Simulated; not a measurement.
# Ru4As12, a composed functional: a self-consistent calculation at fixed positions

Program: an electronic-structure code (development build), plane waves with its own PAW datasets. The cell is a known structure type with other elements put in, at an estimated volume. It was generated, and needn't be a real material.

## Input

Lengths are in Å, energies in eV and positions fractional. Keys for the starting density, mixing and convergence are left out.

```yaml
crystal:
  lattice:
    - [-4.271725, 4.271725, 4.271725]
    - [4.271725, -4.271725, 4.271725]
    - [4.271725, 4.271725, -4.271725]
  atoms:
    - { symbol: Ru, position: [0.5, 0.5, 0.5] }
    - { symbol: Ru, position: [0.0, 0.0, 0.5] }
    - { symbol: Ru, position: [0.5, 0.0, 0.0] }
    - { symbol: Ru, position: [0.0, 0.5, 0.0] }
    - { symbol: As, position: [0.4942, 0.1459, 0.3483] }
    - { symbol: As, position: [0.7976, 0.1459, 0.6517] }
    - { symbol: As, position: [0.5058, 0.8541, 0.6517] }
    - { symbol: As, position: [0.2024, 0.8541, 0.3483] }
    - { symbol: As, position: [0.3483, 0.4942, 0.1459] }
    - { symbol: As, position: [0.6517, 0.7976, 0.1459] }
    - { symbol: As, position: [0.6517, 0.5058, 0.8541] }
    - { symbol: As, position: [0.3483, 0.2024, 0.8541] }
    - { symbol: As, position: [0.1459, 0.3483, 0.4942] }
    - { symbol: As, position: [0.1459, 0.6517, 0.7976] }
    - { symbol: As, position: [0.8541, 0.6517, 0.5058] }
    - { symbol: As, position: [0.8541, 0.3483, 0.2024] }
kpoints:
  mp_grid: { grid: [3, 3, 3], shift: [0.0, 0.0, 0.0] }
magnetization:
  spin_polarized: false
scf:
  occupations: { method: fermi_dirac }
  lower_state_search: "off"
hamiltonian:
  pseudopotentials: { kind: paw }
  xc: { exchange: r2scan, correlation: pbesol }
basis:
  ecutwfc: 500
```

## Result

- Free energy: -82039.4514 eV per cell, -5127.4657 eV per atom (its zero depends on the PAW datasets)
- Energy extrapolated to zero smearing: -82039.2136 eV per cell
- Valence electrons: 244
- k-points at the start of the run: 4
- Spin: not polarised

Electrons near each atom are the smooth valence density's integral over a sphere (radii in Å: Ru 1.40, As 1.40). The spheres may overlap, only waves up to 11 Å⁻¹ are summed, and the values aren't ionic charges.

| Atom | Electrons |
|---|---|
| Ru 1 | 15.44 |
| Ru 2 | 15.44 |
| Ru 3 | 15.44 |
| Ru 4 | 15.44 |
| As 5 | 14.22 |
| As 6 | 14.22 |
| As 7 | 14.22 |
| As 8 | 14.22 |
| As 9 | 14.22 |
| As 10 | 14.22 |
| As 11 | 14.22 |
| As 12 | 14.22 |
| As 13 | 14.22 |
| As 14 | 14.22 |
| As 15 | 14.22 |
| As 16 | 14.22 |

Long-wave Fourier components of the smooth valence density, as its integral over the cell times exp(-iG·r), in electrons:

| h k l | d, Å | Re | Im |
|---|---|---|---|
| 0 0 1 | 6.041 | -17.2 | 0.00 |
| 0 1 0 | 6.041 | -17.2 | 0.00 |
| 0 1 -1 | 6.041 | -17.2 | 0.00 |
| 1 0 0 | 6.041 | -17.2 | 0.00 |
| 1 0 -1 | 6.041 | -17.2 | 0.00 |
| 1 -1 0 | 6.041 | -17.2 | 0.00 |
| 1 1 -1 | 4.272 | -29.7 | 0.00 |
| 1 -1 1 | 4.272 | -29.7 | 0.00 |
| 1 -1 -1 | 4.272 | -29.7 | 0.00 |
| 0 1 1 | 3.488 | -17.7 | 0.00 |
| 0 1 -2 | 3.488 | -17.7 | 0.00 |
| 0 2 -1 | 3.488 | -17.7 | 0.00 |
| 1 0 1 | 3.488 | -17.7 | 0.00 |
| 1 0 -2 | 3.488 | -17.7 | 0.00 |

This state isn't known to be the ground state.
